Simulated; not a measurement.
# La4S8Cu4, r2SCAN: a self-consistent calculation at fixed positions

Program: an electronic-structure code (development build), plane waves with its own PAW datasets. The cell is strained, with displaced atoms. It was generated, and needn't be a real material.

## Input

Lengths are in Å, energies in eV and positions fractional. Keys for the starting density, mixing and convergence are left out.

```yaml
crystal:
  lattice:
    - [6.69071, 0.031133, 0.015227]
    - [0.034387, 7.248505, -0.033962]
    - [-1.047602, -0.03675, 6.791247]
  atoms:
    - { symbol: La, position: [0.803346, 0.051595, 0.198993] }
    - { symbol: La, position: [0.192152, 0.557509, 0.301755] }
    - { symbol: La, position: [0.194827, 0.94931, 0.801298] }
    - { symbol: La, position: [0.812322, 0.448981, 0.695958] }
    - { symbol: S, position: [0.41274, 0.622816, 0.725401] }
    - { symbol: S, position: [0.578332, 0.123855, 0.78087] }
    - { symbol: S, position: [0.582229, 0.384595, 0.279241] }
    - { symbol: S, position: [0.414773, 0.883201, 0.217072] }
    - { symbol: Cu, position: [0.412316, 0.15264, 0.442204] }
    - { symbol: Cu, position: [0.585409, 0.649959, 0.062136] }
    - { symbol: Cu, position: [0.587757, 0.84844, 0.56789] }
    - { symbol: Cu, position: [0.412073, 0.346586, 0.934032] }
    - { symbol: S, position: [0.083119, 0.224058, 0.511288] }
    - { symbol: S, position: [0.921515, 0.727465, 0.004164] }
    - { symbol: S, position: [0.912867, 0.76695, 0.494706] }
    - { symbol: S, position: [0.088307, 0.272615, 0.000959] }
kpoints:
  mp_grid: { grid: [3, 3, 3], shift: [0.0, 0.5, 0.5] }
magnetization:
  spin_polarized: false
scf:
  occupations: { method: cold, width: 0.0596 }
  lower_state_search: "off"
hamiltonian:
  pseudopotentials: { kind: paw }
  xc: r2scan
basis:
  ecutwfc: 500
```

## Result

- Free energy: -58857.0828 eV per cell, -3678.5677 eV per atom (its zero depends on the PAW datasets)
- Energy extrapolated to zero smearing: -58857.0828 eV per cell
- Valence electrons: 168
- k-points at the start of the run: 14
- Spin: not polarised

Electrons near each atom are the smooth valence density's integral over a sphere (radii in Å: La 1.40, S 1.32, Cu 1.40). The spheres may overlap, only waves up to 11 Å⁻¹ are summed, and the values aren't ionic charges.

| Atom | Electrons |
|---|---|
| La 1 | 8.15 |
| La 2 | 8.16 |
| La 3 | 8.18 |
| La 4 | 8.15 |
| S 5 | 5.47 |
| S 6 | 5.49 |
| S 7 | 5.46 |
| S 8 | 5.46 |
| Cu 9 | 18.57 |
| Cu 10 | 18.59 |
| Cu 11 | 18.56 |
| Cu 12 | 18.64 |
| S 13 | 5.48 |
| S 14 | 5.48 |
| S 15 | 5.49 |
| S 16 | 5.48 |

Long-wave Fourier components of the smooth valence density, as its integral over the cell times exp(-iG·r), in electrons:

| h k l | d, Å | Re | Im |
|---|---|---|---|
| 0 1 0 | 7.248 | -0.09 | 0.05 |
| 0 0 1 | 6.793 | 0.07 | 1.47 |
| 1 0 0 | 6.615 | -48.8 | -0.80 |
| 1 0 -1 | 5.141 | -1.21 | 0.43 |
| 0 1 -1 | 4.980 | -28.6 | -0.23 |
| 0 1 1 | 4.934 | -26.6 | 0.83 |
| 1 1 0 | 4.905 | -23.6 | 0.14 |
| 1 -1 0 | 4.867 | 22.8 | -0.64 |
| 1 0 1 | 4.419 | 0.28 | -1.31 |
| 1 1 -1 | 4.220 | 21.0 | 1.37 |
| 1 -1 -1 | 4.167 | 21.4 | 0.26 |
| 1 -1 1 | 3.775 | 33.0 | 0.68 |
| 1 1 1 | 3.772 | 34.2 | -1.47 |
| 0 2 0 | 3.624 | -17.0 | -0.96 |

This state isn't known to be the ground state.
